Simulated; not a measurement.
# PtCoI6, LDA: a self-consistent calculation at fixed positions

Program: an electronic-structure code (development build), plane waves with its own PAW datasets. The cell is a known structure type with other elements put in, at an estimated volume. It was generated, and needn't be a real material.

## Input

Lengths are in Å, energies in eV and positions fractional. Keys for the starting density, mixing and convergence are left out.

```yaml
crystal:
  lattice:
    - [7.315968, 0.0, 0.0]
    - [-3.657984, 6.335819, 0.0]
    - [0.0, -4.223874, 6.735563]
  atoms:
    - { symbol: Pt, position: [0.0, 0.0, 0.0] }
    - { symbol: Co, position: [0.5, 0.0, 0.5] }
    - { symbol: I, position: [0.236, 0.876, 0.751] }
    - { symbol: I, position: [0.875, 0.111, 0.751] }
    - { symbol: I, position: [0.64, 0.515, 0.751] }
    - { symbol: I, position: [0.764, 0.124, 0.249] }
    - { symbol: I, position: [0.125, 0.889, 0.249] }
    - { symbol: I, position: [0.36, 0.485, 0.249] }
kpoints:
  mp_grid: { grid: [3, 4, 3], shift: [0.0, 0.5, 0.5] }
magnetization:
  spin_polarized: false
scf:
  occupations: { method: fermi_dirac }
  lower_state_search: "off"
hamiltonian:
  pseudopotentials: { kind: paw }
  xc: lda
basis:
  ecutwfc: 420
```

## Result

- Free energy: -61440.8061 eV per cell, -7680.1008 eV per atom (its zero depends on the PAW datasets)
- Energy extrapolated to zero smearing: -61440.6101 eV per cell
- Valence electrons: 137
- k-points at the start of the run: 18
- Spin: not polarised

Electrons near each atom are the smooth valence density's integral over a sphere (radii in Å: Pt 1.40, Co 1.39, I 1.40). The spheres may overlap, only waves up to 11 Å⁻¹ are summed, and the values aren't ionic charges.

| Atom | Electrons |
|---|---|
| Pt 1 | 16.86 |
| Co 2 | 16.00 |
| I 3 | 14.98 |
| I 4 | 14.98 |
| I 5 | 14.98 |
| I 6 | 14.98 |
| I 7 | 14.98 |
| I 8 | 14.98 |

Long-wave Fourier components of the smooth valence density, as its integral over the cell times exp(-iG·r), in electrons:

| h k l | d, Å | Re | Im |
|---|---|---|---|
| 0 0 1 | 6.736 | 0.86 | 0.00 |
| 0 1 -1 | 6.046 | 4.72 | 0.00 |
| 1 0 0 | 6.046 | 4.72 | 0.00 |
| 1 -1 0 | 6.046 | 4.72 | 0.00 |
| 0 1 0 | 5.368 | 43.7 | 0.00 |
| 1 0 -1 | 5.368 | 43.7 | 0.00 |
| 1 -1 1 | 5.368 | 43.7 | 0.00 |
| 0 1 -2 | 3.950 | 15.2 | 0.00 |
| 1 0 1 | 3.950 | 15.2 | 0.00 |
| 1 -1 -1 | 3.950 | 15.2 | 0.00 |
| 1 1 -1 | 3.658 | -5.82 | 0.00 |
| 1 -2 1 | 3.658 | -5.82 | 0.00 |
| 2 -1 0 | 3.658 | -5.82 | 0.00 |
| 0 1 1 | 3.407 | -4.65 | 0.00 |

This state isn't known to be the ground state.
